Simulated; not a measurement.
# Sb4V2O10, a composed functional: a self-consistent calculation at fixed positions

Program: an electronic-structure code (development build), plane waves with its own PAW datasets. The cell is strained, with displaced atoms. It was generated, and needn't be a real material.

## Input

Lengths are in Å, energies in eV and positions fractional. Keys for the starting density, mixing and convergence are left out.

```yaml
crystal:
  lattice:
    - [9.13236193, 2.40591829, -0.03671441]
    - [9.13399234, -2.41203828, -0.01050403]
    - [0.51569027, 0.02979097, -5.4791415]
  atoms:
    - { symbol: Sb, position: [0.90554757, 0.42667231, 0.85108766] }
    - { symbol: Sb, position: [0.58705531, 0.09322357, 0.63967966] }
    - { symbol: Sb, position: [0.11849847, 0.56111967, 0.13971598] }
    - { symbol: Sb, position: [0.44568582, 0.86964799, 0.34779274] }
    - { symbol: V, position: [0.37128673, 0.63236452, 0.75431486], spin: -2.0 }
    - { symbol: V, position: [0.64545022, 0.35658054, 0.2480599], spin: 2.0 }
    - { symbol: O, position: [0.03809929, 0.96061181, 0.74990161] }
    - { symbol: O, position: [0.94800591, 0.04749958, 0.24821545] }
    - { symbol: O, position: [0.57078471, 0.5689804, 0.98309022] }
    - { symbol: O, position: [0.4286892, 0.43095475, 0.52160943] }
    - { symbol: O, position: [0.44143852, 0.42078627, 0.0206321] }
    - { symbol: O, position: [0.56261479, 0.57573567, 0.46307629] }
    - { symbol: O, position: [0.64304898, 0.77945684, 0.64571138] }
    - { symbol: O, position: [0.21671861, 0.36977643, 0.84730095] }
    - { symbol: O, position: [0.373926, 0.21067968, 0.34842507] }
    - { symbol: O, position: [0.77698502, 0.63237915, 0.15151395] }
kpoints:
  mp_grid: { grid: [4, 4, 4], shift: [0.0, 0.0, 0.0] }
magnetization:
  spin_polarized: true
scf:
  occupations: { method: fermi_dirac }
hamiltonian:
  pseudopotentials: { kind: paw }
  xc: { exchange: { rpw86: 0.24, rpbe: 0.76 }, correlation: pbe }
basis:
  ecutwfc: 420
```

## Result

- Free energy: -37557.8428 eV per cell, -2347.3652 eV per atom (its zero depends on the PAW datasets)
- Energy extrapolated to zero smearing: -37557.8297 eV per cell
- Valence electrons: 146
- k-points at the start of the run: 36
- Spin: collinear
- Total spin moment of the cell: about 0.0 μB

Electrons near each atom are the smooth valence density's integral over a sphere (radii in Å: Sb 1.40, V 1.40, O 0.95). The spheres may overlap, only waves up to 11 Å⁻¹ are summed, and the values aren't ionic charges. The spin moments are the program's own, from other spheres that don't overlap.

| Atom | Electrons | Spin moment, μB |
|---|---|---|
| Sb 1 | 13.16 | 0.00 |
| Sb 2 | 13.10 | 0.00 |
| Sb 3 | 13.24 | 0.00 |
| Sb 4 | 13.44 | 0.00 |
| V 5 | 13.74 | -0.61 |
| V 6 | 14.49 | 0.52 |
| O 7 | 5.73 | 0.07 |
| O 8 | 5.94 | -0.05 |
| O 9 | 5.74 | 0.01 |
| O 10 | 5.72 | 0.01 |
| O 11 | 5.75 | -0.01 |
| O 12 | 5.82 | 0.00 |
| O 13 | 5.70 | 0.00 |
| O 14 | 5.72 | 0.00 |
| O 15 | 5.70 | 0.00 |
| O 16 | 5.80 | 0.00 |

Long-wave Fourier components of the smooth valence density, as its integral over the cell times exp(-iG·r), in electrons:

| h k l | d, Å | Re | Im |
|---|---|---|---|
| 1 1 0 | 9.091 | 6.76 | 0.20 |
| 0 0 1 | 5.478 | 0.59 | -0.93 |
| 1 1 1 | 4.905 | -1.18 | -1.45 |
| 0 1 0 | 4.659 | -30.7 | 0.52 |
| 1 0 0 | 4.655 | -30.5 | 2.40 |
| 2 2 0 | 4.545 | 9.79 | 0.09 |
| 1 1 -1 | 4.504 | 1.47 | 1.04 |
| 1 2 0 | 3.775 | 11.9 | 0.46 |
| 2 1 0 | 3.768 | 7.87 | 0.55 |
| 2 2 1 | 3.676 | 0.06 | 2.77 |
| 1 0 1 | 3.610 | 27.6 | 0.65 |
| 0 1 1 | 3.574 | -27.2 | -0.86 |
| 0 1 -1 | 3.524 | -23.6 | -1.87 |
| 1 0 -1 | 3.487 | 21.8 | -4.64 |

This state isn't known to be the ground state.
